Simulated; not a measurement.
# Rb4Ti2Cl8, PBE +U: a self-consistent calculation at fixed positions

Program: an electronic-structure code (development build), plane waves with its own PAW datasets. The cell is a known structure type with other elements put in, at an estimated volume. It was generated, and needn't be a real material.

## Input

Lengths are in Å, energies in eV and positions fractional. Keys for the starting density, mixing and convergence are left out.

```yaml
crystal:
  lattice:
    - [7.44599008, 7.44599008, 0.0]
    - [0.0, 7.44599008, 4.69824944]
    - [7.44599008, 0.0, 4.69824944]
  atoms:
    - { symbol: Rb, position: [0.0, 0.5, 0.0] }
    - { symbol: Rb, position: [0.5, 0.0, 0.5] }
    - { symbol: Rb, position: [0.0, 0.0, 0.5] }
    - { symbol: Rb, position: [0.5, 0.5, 0.0] }
    - { symbol: Ti, position: [0.0, 0.0, 0.0], spin: 1.0 }
    - { symbol: Ti, position: [0.5, 0.5, 0.5], spin: 1.0 }
    - { symbol: Cl, position: [0.221, 0.0, 0.0] }
    - { symbol: Cl, position: [0.721, 0.5, 0.5] }
    - { symbol: Cl, position: [0.0, 0.221, 0.779] }
    - { symbol: Cl, position: [0.5, 0.721, 0.279] }
    - { symbol: Cl, position: [0.279, 0.5, 0.5] }
    - { symbol: Cl, position: [0.779, 0.0, 0.0] }
    - { symbol: Cl, position: [0.0, 0.779, 0.221] }
    - { symbol: Cl, position: [0.5, 0.279, 0.721] }
kpoints:
  mp_grid: { grid: [3, 3, 3], shift: [0.0, 0.0, 0.0] }
magnetization:
  spin_polarized: true
scf:
  occupations: { method: gaussian, width: 0.0624 }
  lower_state_search: full
hamiltonian:
  pseudopotentials: { kind: paw }
  xc: pbe
  hubbard:
    projectors: all-electron-ortho-atomic
    sites:
      - { species: Ti, l: d, u_eff: 1.32 }
      - { species: Cl, l: p, u_eff: 0.0 }
    v: [{ species: [Ti, Cl], l: [d, p], v: 1.44, r_cut: 2.793 }]
basis:
  ecutwfc: 420
```

## Result

- Free energy: -26728.2067 eV per cell, -1909.1576 eV per atom (its zero depends on the PAW datasets)
- Energy extrapolated to zero smearing: -26728.2067 eV per cell
- Valence electrons: 116
- k-points at the start of the run: 14 (the crystal's symmetry wasn't imposed)
- Spin: collinear
- Total spin moment of the cell: about 0.0 μB

Electrons near each atom are the smooth valence density's integral over a sphere (radii in Å: Rb 1.40, Ti 1.40, Cl 1.28). The spheres may overlap, only waves up to 11 Å⁻¹ are summed, and the values aren't ionic charges. The spin moments are the program's own, from other spheres that don't overlap.

| Atom | Electrons | Spin moment, μB |
|---|---|---|
| Rb 1 | 7.43 | 0.00 |
| Rb 2 | 7.43 | 0.00 |
| Rb 3 | 7.43 | 0.00 |
| Rb 4 | 7.43 | 0.00 |
| Ti 5 | 11.06 | -1.18 |
| Ti 6 | 11.06 | 1.18 |
| Cl 7 | 6.26 | 0.00 |
| Cl 8 | 6.26 | 0.00 |
| Cl 9 | 6.26 | 0.00 |
| Cl 10 | 6.26 | 0.00 |
| Cl 11 | 6.26 | 0.00 |
| Cl 12 | 6.26 | 0.00 |
| Cl 13 | 6.26 | 0.00 |
| Cl 14 | 6.26 | 0.00 |

Long-wave Fourier components of the smooth valence density, as its integral over the cell times exp(-iG·r), in electrons:

| h k l | d, Å | Re | Im |
|---|---|---|---|
| 1 1 0 | 7.446 | 30.9 | 0.00 |
| 1 0 1 | 7.446 | 30.9 | 0.00 |
| 0 1 -1 | 5.265 | -5.30 | 0.00 |
| 2 1 1 | 5.265 | -5.30 | 0.00 |
| 0 1 1 | 4.698 | 37.2 | 0.00 |
| 1 2 0 | 4.210 | -0.05 | 0.00 |
| 1 -1 1 | 4.210 | 0.05 | 0.00 |
| 2 0 1 | 4.210 | 0.05 | 0.00 |
| 2 1 0 | 4.210 | -0.05 | 0.00 |
| 1 0 2 | 4.210 | 0.05 | 0.00 |
| 1 1 -1 | 4.210 | -0.05 | 0.00 |
| 2 1 2 | 4.210 | 0.05 | 0.00 |
| 2 2 1 | 4.210 | -0.05 | 0.00 |
| 1 2 1 | 3.973 | 24.3 | 0.00 |

This state isn't known to be the ground state.
